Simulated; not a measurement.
# Li2Rh2O8, PBE: a self-consistent calculation at fixed positions

Program: an electronic-structure code (development build), plane waves with its own PAW datasets. The cell is a known structure type with other elements put in, at an estimated volume. It was generated, and needn't be a real material.

## Input

Lengths are in Å, energies in eV and positions fractional. Keys for the starting density, mixing and convergence are left out.

```yaml
crystal:
  lattice:
    - [2.76956168, 4.21788519, 0.0]
    - [2.76956168, -4.21788519, 0.0]
    - [0.0, 0.0, -6.38806141]
  atoms:
    - { symbol: Li, position: [0.0, 0.0, 0.0] }
    - { symbol: Li, position: [0.0, 0.0, 0.5] }
    - { symbol: Rh, position: [0.3601, 0.6399, 0.75] }
    - { symbol: Rh, position: [0.6399, 0.3601, 0.25] }
    - { symbol: O, position: [0.2496, 0.7504, 0.956] }
    - { symbol: O, position: [0.7504, 0.2496, 0.456] }
    - { symbol: O, position: [0.7504, 0.2496, 0.044] }
    - { symbol: O, position: [0.2496, 0.7504, 0.544] }
    - { symbol: O, position: [0.2281, 0.2843, 0.75] }
    - { symbol: O, position: [0.7719, 0.7157, 0.25] }
    - { symbol: O, position: [0.2843, 0.2281, 0.25] }
    - { symbol: O, position: [0.7157, 0.7719, 0.75] }
  symmetry: { detect: false, time_reversal: true }
kpoints:
  mp_grid: { grid: [4, 4, 3], shift: [0.5, 0.5, 0.0] }
magnetization:
  spin_polarized: true
scf:
  occupations: { method: fermi_dirac }
  lower_state_search: "off"
hamiltonian:
  pseudopotentials: { kind: paw }
  xc: pbe
basis:
  ecutwfc: 420
```

## Result

- Free energy: -17739.3119 eV per cell, -1478.2760 eV per atom (its zero depends on the PAW datasets)
- Energy extrapolated to zero smearing: -17739.2597 eV per cell
- Valence electrons: 88
- k-points at the start of the run: 24
- Spin: collinear
- Total spin moment of the cell: about 0.0 μB

Electrons near each atom are the smooth valence density's integral over a sphere (radii in Å: Li 1.40, Rh 1.40, O 0.95). The spheres may overlap, only waves up to 11 Å⁻¹ are summed, and the values aren't ionic charges. The spin moments are the program's own, from other spheres that don't overlap.

| Atom | Electrons | Spin moment, μB |
|---|---|---|
| Li 1 | 3.04 | 0.00 |
| Li 2 | 3.04 | 0.00 |
| Rh 3 | 19.60 | -0.47 |
| Rh 4 | 19.60 | 0.47 |
| O 5 | 5.83 | -0.20 |
| O 6 | 5.83 | 0.20 |
| O 7 | 5.83 | 0.20 |
| O 8 | 5.83 | -0.20 |
| O 9 | 5.81 | -0.15 |
| O 10 | 5.81 | 0.15 |
| O 11 | 5.81 | 0.15 |
| O 12 | 5.81 | -0.15 |

Long-wave Fourier components of the smooth valence density, as its integral over the cell times exp(-iG·r), in electrons:

| h k l | d, Å | Re | Im |
|---|---|---|---|
| 1 0 0 | 4.630 | -13.2 | 0.00 |
| 0 1 0 | 4.630 | -13.2 | 0.00 |
| 1 -1 0 | 4.218 | -1.70 | 0.00 |
| 1 0 1 | 3.749 | 24.0 | 0.00 |
| 1 0 -1 | 3.749 | -24.0 | 0.00 |
| 0 1 1 | 3.749 | -24.0 | 0.00 |
| 0 1 -1 | 3.749 | 24.0 | 0.00 |
| 1 -1 1 | 3.520 | -29.3 | 0.00 |
| 1 -1 -1 | 3.520 | 29.3 | 0.00 |
| 0 0 2 | 3.194 | -20.6 | 0.00 |
| 1 1 0 | 2.770 | 22.7 | 0.00 |
| 0 1 2 | 2.629 | 15.9 | 0.00 |
| 0 1 -2 | 2.629 | 15.9 | 0.00 |
| 1 0 2 | 2.629 | 15.9 | 0.00 |

This state isn't known to be the ground state.
